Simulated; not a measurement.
# Se3SbY4I4, a composed functional: a self-consistent calculation at fixed positions

Program: an electronic-structure code (development build), plane waves with its own PAW datasets. The cell is a crystal's, with a point defect. It was generated, and needn't be a real material.

## Input

Lengths are in Å, energies in eV and positions fractional. Keys for the starting density, mixing and convergence are left out.

```yaml
crystal:
  lattice:
    - [11.576873, -0.04649, -0.148107]
    - [-0.029615, 7.275875, 0.005331]
    - [-0.060964, 0.003445, 4.721975]
  atoms:
    - { symbol: Se, position: [0.41132, 0.220103, 0.233971] }
    - { symbol: Se, position: [0.575785, 0.767412, 0.71368] }
    - { symbol: Sb, position: [0.919887, 0.263555, 0.248] }
    - { symbol: Se, position: [0.087641, 0.751637, 0.704739] }
    - { symbol: "Y", position: [0.156804, 0.073999, 0.250301] }
    - { symbol: "Y", position: [0.840245, 0.976089, 0.773009] }
    - { symbol: "Y", position: [0.667421, 0.464582, 0.221852] }
    - { symbol: "Y", position: [0.337544, 0.534463, 0.742138] }
    - { symbol: I, position: [0.474862, 0.09299, 0.760338] }
    - { symbol: I, position: [0.532735, 0.91277, 0.247181] }
    - { symbol: I, position: [0.960515, 0.384979, 0.75216] }
    - { symbol: I, position: [0.037616, 0.584801, 0.28222] }
kpoints:
  mp_grid: { grid: [2, 3, 4], shift: [0.0, 0.0, 0.0] }
magnetization:
  spin_polarized: false
scf:
  occupations: { method: fermi_dirac, width: 0.101 }
  lower_state_search: "off"
hamiltonian:
  pseudopotentials: { kind: paw }
  xc:
    exchange: { pbe: { weight: 1.0, kappa: 0.779, mu: 0.1898 } }
    correlation: lyp
basis:
  ecutwfc: 420
```

## Result

- Free energy: -68041.9434 eV per cell, -5670.1619 eV per atom (its zero depends on the PAW datasets)
- Energy extrapolated to zero smearing: -68041.7160 eV per cell
- Valence electrons: 175
- k-points at the start of the run: 14
- Spin: not polarised

Electrons near each atom are the smooth valence density's integral over a sphere (radii in Å: Se 1.40, Sb 1.40, Y 1.40, I 1.40). The spheres may overlap, only waves up to 11 Å⁻¹ are summed, and the values aren't ionic charges.

| Atom | Electrons |
|---|---|
| Se 1 | 15.18 |
| Se 2 | 15.20 |
| Sb 3 | 13.54 |
| Se 4 | 15.16 |
| Y 5 | 8.72 |
| Y 6 | 8.72 |
| Y 7 | 8.67 |
| Y 8 | 8.66 |
| I 9 | 15.34 |
| I 10 | 15.35 |
| I 11 | 15.44 |
| I 12 | 15.37 |

Long-wave Fourier components of the smooth valence density, as its integral over the cell times exp(-iG·r), in electrons:

| h k l | d, Å | Re | Im |
|---|---|---|---|
| 1 0 0 | 11.574 | -0.80 | -1.07 |
| 0 1 0 | 7.276 | 3.95 | -4.11 |
| 1 -1 0 | 6.182 | -34.1 | 3.11 |
| 1 1 0 | 6.137 | -34.3 | -2.66 |
| 2 0 0 | 5.787 | 65.2 | -1.62 |
| 0 0 1 | 4.721 | -4.67 | 1.07 |
| 2 -1 0 | 4.547 | -44.8 | -0.66 |
| 2 1 0 | 4.511 | 54.1 | 0.26 |
| 1 0 -1 | 4.411 | -2.96 | 2.69 |
| 1 0 1 | 4.332 | -6.59 | 2.99 |
| 0 1 1 | 3.963 | -24.1 | -8.17 |
| 0 1 -1 | 3.958 | 29.8 | -10.9 |
| 3 0 0 | 3.858 | -3.30 | -1.11 |
| 1 -1 -1 | 3.779 | 19.9 | 0.15 |

This state isn't known to be the ground state.
